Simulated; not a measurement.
# Si4Ir4, r2SCAN: a self-consistent calculation at fixed positions

Program: an electronic-structure code (development build), plane waves with its own PAW datasets. The cell matches entry 1527672 of the Crystallography Open Database, at 1.035 times its volume per atom.

## Input

Lengths are in Å, energies in eV and positions fractional. Keys for the starting density, mixing and convergence are left out.

```yaml
crystal:
  lattice:
    - [5.62130744, 0.0, 0.0]
    - [0.0, 3.24757434, 0.0]
    - [0.0, 0.0, 6.34445152]
  atoms:
    - { symbol: Si, position: [0.19, 0.25, 0.57] }
    - { symbol: Si, position: [0.31, 0.75, 0.07] }
    - { symbol: Si, position: [0.69, 0.25, 0.93] }
    - { symbol: Si, position: [0.81, 0.75, 0.43] }
    - { symbol: Ir, position: [0.005, 0.25, 0.2] }
    - { symbol: Ir, position: [0.495, 0.75, 0.7] }
    - { symbol: Ir, position: [0.505, 0.25, 0.3] }
    - { symbol: Ir, position: [0.995, 0.75, 0.8] }
kpoints:
  mp_grid: { grid: [3, 6, 3], shift: [0.0, 0.0, 0.0] }
magnetization:
  spin_polarized: false
scf:
  occupations: { method: tetrahedron }
  lower_state_search: "off"
hamiltonian:
  pseudopotentials: { kind: paw }
  xc: r2scan
basis:
  ecutwfc: 500
```

## Result

- Free energy: -50356.8256 eV per cell, -6294.6032 eV per atom (its zero depends on the PAW datasets)
- Valence electrons: 84
- k-points at the start of the run: 16
- Spin: not polarised

Electrons near each atom are the smooth valence density's integral over a sphere (radii in Å: Si 1.40, Ir 1.40). The spheres may overlap, only waves up to 11 Å⁻¹ are summed, and the values aren't ionic charges.

| Atom | Electrons |
|---|---|
| Si 1 | 3.87 |
| Si 2 | 3.87 |
| Si 3 | 3.87 |
| Si 4 | 3.87 |
| Ir 5 | 16.28 |
| Ir 6 | 16.28 |
| Ir 7 | 16.28 |
| Ir 8 | 16.28 |

Long-wave Fourier components of the smooth valence density, as its integral over the cell times exp(-iG·r), in electrons:

| h k l | d, Å | Re | Im |
|---|---|---|---|
| 1 0 1 | 4.207 | 13.1 | 0.00 |
| 1 0 -1 | 4.207 | 13.1 | 0.00 |
| 0 0 2 | 3.172 | -31.0 | 0.00 |
| 0 1 1 | 2.891 | -34.9 | 0.00 |
| 0 1 -1 | 2.891 | 34.9 | 0.00 |
| 2 0 0 | 2.811 | 34.8 | 0.00 |
| 1 0 2 | 2.763 | -2.85 | 0.00 |
| 1 0 -2 | 2.763 | 2.85 | 0.00 |
| 1 1 1 | 2.571 | 1.63 | 0.00 |
| 1 1 -1 | 2.571 | 1.63 | 0.00 |
| 1 -1 1 | 2.571 | -1.63 | 0.00 |
| 1 -1 -1 | 2.571 | -1.63 | 0.00 |
| 2 0 1 | 2.570 | -1.32 | 0.00 |
| 2 0 -1 | 2.570 | 1.32 | 0.00 |

This state isn't known to be the ground state.
